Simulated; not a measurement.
# NiSnU, PBE: a self-consistent calculation at fixed positions

Program: an electronic-structure code (development build), plane waves with its own PAW datasets. The cell matches entry 1538069 of the Crystallography Open Database, at 1.015 times its volume per atom.

## Input

Lengths are in Å, energies in eV and positions fractional. Keys for the starting density, mixing and convergence are left out.

```yaml
crystal:
  lattice:
    - [0.0, 3.219374, 3.219374]
    - [3.219374, 0.0, 3.219374]
    - [3.219374, 3.219374, 0.0]
  atoms:
    - { symbol: Ni, position: [0.0, 0.0, 0.0] }
    - { symbol: Sn, position: [0.25, 0.25, 0.25] }
    - { symbol: U, position: [0.5, 0.5, 0.5] }
kpoints:
  mp_grid: { grid: [5, 5, 5], shift: [0.0, 0.0, 0.0] }
magnetization:
  spin_polarized: false
scf:
  occupations: { method: fermi_dirac }
  lower_state_search: "off"
hamiltonian:
  pseudopotentials: { kind: paw }
  xc: pbe
basis:
  ecutwfc: 420
```

## Result

- Free energy: -25952.1465 eV per cell, -8650.7155 eV per atom (its zero depends on the PAW datasets)
- Energy extrapolated to zero smearing: -25951.9431 eV per cell
- Valence electrons: 46
- k-points at the start of the run: 10
- Spin: not polarised

Electrons near each atom are the smooth valence density's integral over a sphere (radii in Å: Ni 1.38, Sn 1.40, U 1.40). The spheres may overlap, only waves up to 11 Å⁻¹ are summed, and the values aren't ionic charges.

| Atom | Electrons |
|---|---|
| Ni 1 | 17.42 |
| Sn 2 | 12.78 |
| U 3 | 11.02 |

Long-wave Fourier components of the smooth valence density, as the integral over the cell of the density times exp(-iG·r), in electrons:

| h k l | d, Å | Re | Im |
|---|---|---|---|
| 0 0 1 | 3.717 | 7.55 | -9.61 |
| 0 1 0 | 3.717 | 7.55 | -9.61 |
| 1 0 0 | 3.717 | 7.55 | -9.61 |
| 1 1 1 | 3.717 | 7.55 | 9.61 |
| 0 1 1 | 3.219 | 11.4 | 0.00 |
| 1 0 1 | 3.219 | 11.4 | 0.00 |
| 1 1 0 | 3.219 | 11.4 | 0.00 |
| 0 1 -1 | 2.276 | 20.7 | 0.00 |
| 1 0 -1 | 2.276 | 20.7 | 0.00 |
| 1 1 2 | 2.276 | 20.7 | 0.00 |
| 1 2 1 | 2.276 | 20.7 | 0.00 |
| 1 -1 0 | 2.276 | 20.7 | 0.00 |
| 2 1 1 | 2.276 | 20.7 | 0.00 |
| 0 1 2 | 1.941 | 8.32 | 4.90 |

This state isn't known to be the ground state. Spin polarisation was switched off, and a magnetic state may lie much lower.
